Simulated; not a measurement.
# Sc2S2C, PBE: a self-consistent calculation at fixed positions

Program: an electronic-structure code (development build), plane waves with its own PAW datasets. The cell is a crystal's, with a point defect. It was generated, and needn't be a real material.

## Input

Lengths are in Å, energies in eV and positions fractional. Keys for the starting density, mixing and convergence are left out.

```yaml
crystal:
  lattice:
    - [-2.647707, 0.009532, 2.667752]
    - [2.648577, -0.007524, 2.668621]
    - [-0.017056, 5.341534, 0.002008]
  atoms:
    - { symbol: Sc, position: [0.987688, 0.99059, 0.498968] }
    - { symbol: Sc, position: [0.507122, 0.493283, 0.007874] }
    - { symbol: S, position: [0.002735, 0.997572, 0.99423] }
    - { symbol: S, position: [0.489868, 0.510953, 0.500135] }
    - { symbol: C, position: [0.468783, 0.938871, 0.726549] }
kpoints:
  mp_grid: { grid: [5, 5, 4], shift: [0.5, 0.5, 0.0] }
magnetization:
  spin_polarized: false
scf:
  occupations: { method: fermi_dirac }
  lower_state_search: "off"
hamiltonian:
  pseudopotentials: { kind: paw }
  xc: pbe
basis:
  ecutwfc: 420
```

## Result

- Free energy: -6328.9290 eV per cell, -1265.7858 eV per atom (its zero depends on the PAW datasets)
- Energy extrapolated to zero smearing: -6328.8907 eV per cell
- Valence electrons: 38
- k-points at the start of the run: 51
- Spin: not polarised

Electrons near each atom are the smooth valence density's integral over a sphere (radii in Å: Sc 1.40, S 1.32, C 1.06). The spheres may overlap, only waves up to 11 Å⁻¹ are summed, and the values aren't ionic charges.

| Atom | Electrons |
|---|---|
| Sc 1 | 9.86 |
| Sc 2 | 9.72 |
| S 3 | 5.51 |
| S 4 | 5.59 |
| C 5 | 3.76 |

Long-wave Fourier components of the smooth valence density, as its integral over the cell times exp(-iG·r), in electrons:

| h k l | d, Å | Re | Im |
|---|---|---|---|
| 0 0 1 | 5.341 | -0.51 | 3.04 |
| 0 1 0 | 3.760 | 2.85 | 1.54 |
| 1 0 0 | 3.759 | -2.85 | 0.08 |
| 1 0 1 | 3.081 | -6.62 | -1.97 |
| 0 1 -1 | 3.080 | -6.87 | -3.56 |
| 0 1 1 | 3.069 | -8.75 | 1.74 |
| 1 0 -1 | 3.067 | -7.58 | 1.98 |
| 0 0 2 | 2.671 | 13.6 | -0.99 |
| 1 1 0 | 2.668 | 13.9 | -0.42 |
| 1 -1 0 | 2.648 | 13.4 | 0.23 |
| 1 1 1 | 2.388 | 1.24 | -2.24 |
| 1 1 -1 | 2.386 | -0.72 | 1.06 |
| 1 -1 1 | 2.379 | -0.12 | -2.63 |
| 1 -1 -1 | 2.366 | 0.59 | 1.13 |

This state isn't known to be the ground state.
